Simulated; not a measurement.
# La4Te4Cu4Se4, PBEsol: a self-consistent calculation at fixed positions

Program: an electronic-structure code (development build), plane waves with its own PAW datasets. The cell is a known structure type with other elements put in, then strained and with its atoms displaced. It was generated, and needn't be a real material.

## Input

Lengths are in Å, energies in eV and positions fractional. Keys for the starting density, mixing and convergence are left out.

```yaml
crystal:
  lattice:
    - [6.512433, 0.188095, 0.08733]
    - [0.224978, 7.650863, 0.038535]
    - [-0.558306, 0.017877, 7.64688]
  atoms:
    - { symbol: La, position: [0.356457, 0.026609, 0.22253] }
    - { symbol: La, position: [0.645079, 0.535248, 0.273056] }
    - { symbol: La, position: [0.63514, 0.969756, 0.782446] }
    - { symbol: La, position: [0.350268, 0.473478, 0.724971] }
    - { symbol: Te, position: [0.120252, 0.396133, 0.271404] }
    - { symbol: Te, position: [0.883522, 0.891591, 0.229168] }
    - { symbol: Te, position: [0.874149, 0.601361, 0.731075] }
    - { symbol: Te, position: [0.131151, 0.098418, 0.779647] }
    - { symbol: Cu, position: [0.069308, 0.660227, 0.032336] }
    - { symbol: Cu, position: [0.945179, 0.168852, 0.45637] }
    - { symbol: Cu, position: [0.938634, 0.329839, 0.960447] }
    - { symbol: Cu, position: [0.068638, 0.83694, 0.541942] }
    - { symbol: Se, position: [0.592582, 0.275056, 0.999762] }
    - { symbol: Se, position: [0.396319, 0.764442, 0.497433] }
    - { symbol: Se, position: [0.407457, 0.732835, 0.996915] }
    - { symbol: Se, position: [0.595359, 0.232249, 0.504526] }
kpoints:
  mp_grid: { grid: [3, 3, 3], shift: [0.5, 0.5, 0.0] }
magnetization:
  spin_polarized: false
scf:
  occupations: { method: fermi_dirac }
  lower_state_search: "off"
hamiltonian:
  pseudopotentials: { kind: paw }
  xc: pbesol
basis:
  ecutwfc: 420
```

## Result

- Free energy: -100321.9676 eV per cell, -6270.1230 eV per atom (its zero depends on the PAW datasets)
- Energy extrapolated to zero smearing: -100321.9596 eV per cell
- Valence electrons: 248
- k-points at the start of the run: 14
- Spin: not polarised

Electrons near each atom are the smooth valence density's integral over a sphere (radii in Å: La 1.40, Te 1.40, Cu 1.40, Se 1.40). The spheres may overlap, only waves up to 11 Å⁻¹ are summed, and the values aren't ionic charges.

| Atom | Electrons |
|---|---|
| La 1 | 8.20 |
| La 2 | 8.22 |
| La 3 | 8.21 |
| La 4 | 8.23 |
| Te 5 | 14.24 |
| Te 6 | 14.21 |
| Te 7 | 14.23 |
| Te 8 | 14.21 |
| Cu 9 | 18.60 |
| Cu 10 | 18.54 |
| Cu 11 | 18.58 |
| Cu 12 | 18.66 |
| Se 13 | 15.24 |
| Se 14 | 15.31 |
| Se 15 | 15.28 |
| Se 16 | 15.21 |

Long-wave Fourier components of the smooth valence density, as its integral over the cell times exp(-iG·r), in electrons:

| h k l | d, Å | Re | Im |
|---|---|---|---|
| 0 0 1 | 7.654 | 1.96 | 0.95 |
| 0 1 0 | 7.641 | -1.13 | 0.44 |
| 1 0 0 | 6.493 | 36.5 | -3.87 |
| 0 1 1 | 5.431 | -30.0 | -0.25 |
| 0 1 -1 | 5.384 | -28.8 | -0.20 |
| 1 0 -1 | 5.104 | -1.24 | 2.04 |
| 1 1 0 | 5.098 | 28.0 | -2.86 |
| 1 0 1 | 4.811 | 0.15 | -0.43 |
| 1 -1 0 | 4.811 | -27.8 | -0.82 |
| 1 1 -1 | 4.326 | -33.1 | 0.21 |
| 1 -1 -1 | 4.167 | -34.6 | 2.40 |
| 1 1 1 | 4.165 | -14.8 | 0.10 |
| 1 -1 1 | 3.985 | -10.0 | -0.40 |
| 0 0 2 | 3.827 | 41.4 | 3.54 |

This state isn't known to be the ground state.
